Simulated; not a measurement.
# Pt2Ge2As2Se4, r2SCAN: a self-consistent calculation at fixed positions

Program: an electronic-structure code (development build), plane waves with its own PAW datasets. The cell is a known structure type with other elements put in, then strained and with its atoms displaced. It was generated, and needn't be a real material.

## Input

Lengths are in Å, energies in eV and positions fractional. Keys for the starting density, mixing and convergence are left out.

```yaml
crystal:
  lattice:
    - [-6.175182, 0.029899, 0.029886]
    - [-0.019182, 0.016655, 4.106089]
    - [-0.050147, 8.569478, 2.088244]
  atoms:
    - { symbol: Pt, position: [0.746363, 0.869667, 0.363405] }
    - { symbol: Pt, position: [0.248276, 0.224729, 0.639182] }
    - { symbol: Ge, position: [0.755058, 0.613251, 0.90704] }
    - { symbol: Ge, position: [0.247135, 0.508195, 0.091961] }
    - { symbol: As, position: [0.136001, 0.826477, 0.458674] }
    - { symbol: As, position: [0.635457, 0.289454, 0.538734] }
    - { symbol: Se, position: [0.352155, 0.637719, 0.828516] }
    - { symbol: Se, position: [0.862437, 0.473978, 0.168254] }
    - { symbol: Se, position: [0.349387, 0.930409, 0.234426] }
    - { symbol: Se, position: [0.845086, 0.158562, 0.768442] }
kpoints:
  mp_grid: { grid: [3, 5, 2], shift: [0.0, 0.0, 0.5] }
magnetization:
  spin_polarized: false
scf:
  occupations: { method: fermi_dirac }
  lower_state_search: "off"
hamiltonian:
  pseudopotentials: { kind: paw }
  xc: r2scan
basis:
  ecutwfc: 500
```

## Result

- Free energy: -65320.8590 eV per cell, -6532.0859 eV per atom (its zero depends on the PAW datasets)
- Energy extrapolated to zero smearing: -65320.7931 eV per cell
- Valence electrons: 158
- k-points at the start of the run: 15
- Spin: not polarised

Electrons near each atom are the smooth valence density's integral over a sphere (radii in Å: Pt 1.40, Ge 1.40, As 1.40, Se 1.40). The spheres may overlap, only waves up to 11 Å⁻¹ are summed, and the values aren't ionic charges.

| Atom | Electrons |
|---|---|
| Pt 1 | 16.94 |
| Pt 2 | 16.95 |
| Ge 3 | 13.08 |
| Ge 4 | 13.07 |
| As 5 | 14.08 |
| As 6 | 14.07 |
| Se 7 | 15.13 |
| Se 8 | 15.15 |
| Se 9 | 15.22 |
| Se 10 | 15.23 |

Long-wave Fourier components of the smooth valence density, as its integral over the cell times exp(-iG·r), in electrons:

| h k l | d, Å | Re | Im |
|---|---|---|---|
| 0 0 1 | 8.561 | -9.37 | 0.15 |
| 1 0 0 | 6.175 | 0.80 | -0.40 |
| 1 0 1 | 5.031 | 2.64 | -3.19 |
| 1 0 -1 | 4.986 | -0.09 | 3.01 |
| 0 0 2 | 4.280 | -13.5 | 0.66 |
| 0 1 1 | 4.000 | -9.21 | 5.49 |
| 0 1 0 | 3.985 | -7.92 | 5.66 |
| 1 0 2 | 3.534 | -23.8 | -2.13 |
| 1 0 -2 | 3.502 | 24.3 | 3.83 |
| 1 1 1 | 3.375 | -11.2 | 7.94 |
| 1 1 0 | 3.359 | 7.62 | -4.82 |
| 0 1 2 | 3.346 | -54.2 | 18.5 |
| 1 -1 -1 | 3.340 | 9.61 | 0.96 |
| 1 -1 0 | 3.338 | -9.87 | -1.05 |

This state isn't known to be the ground state.
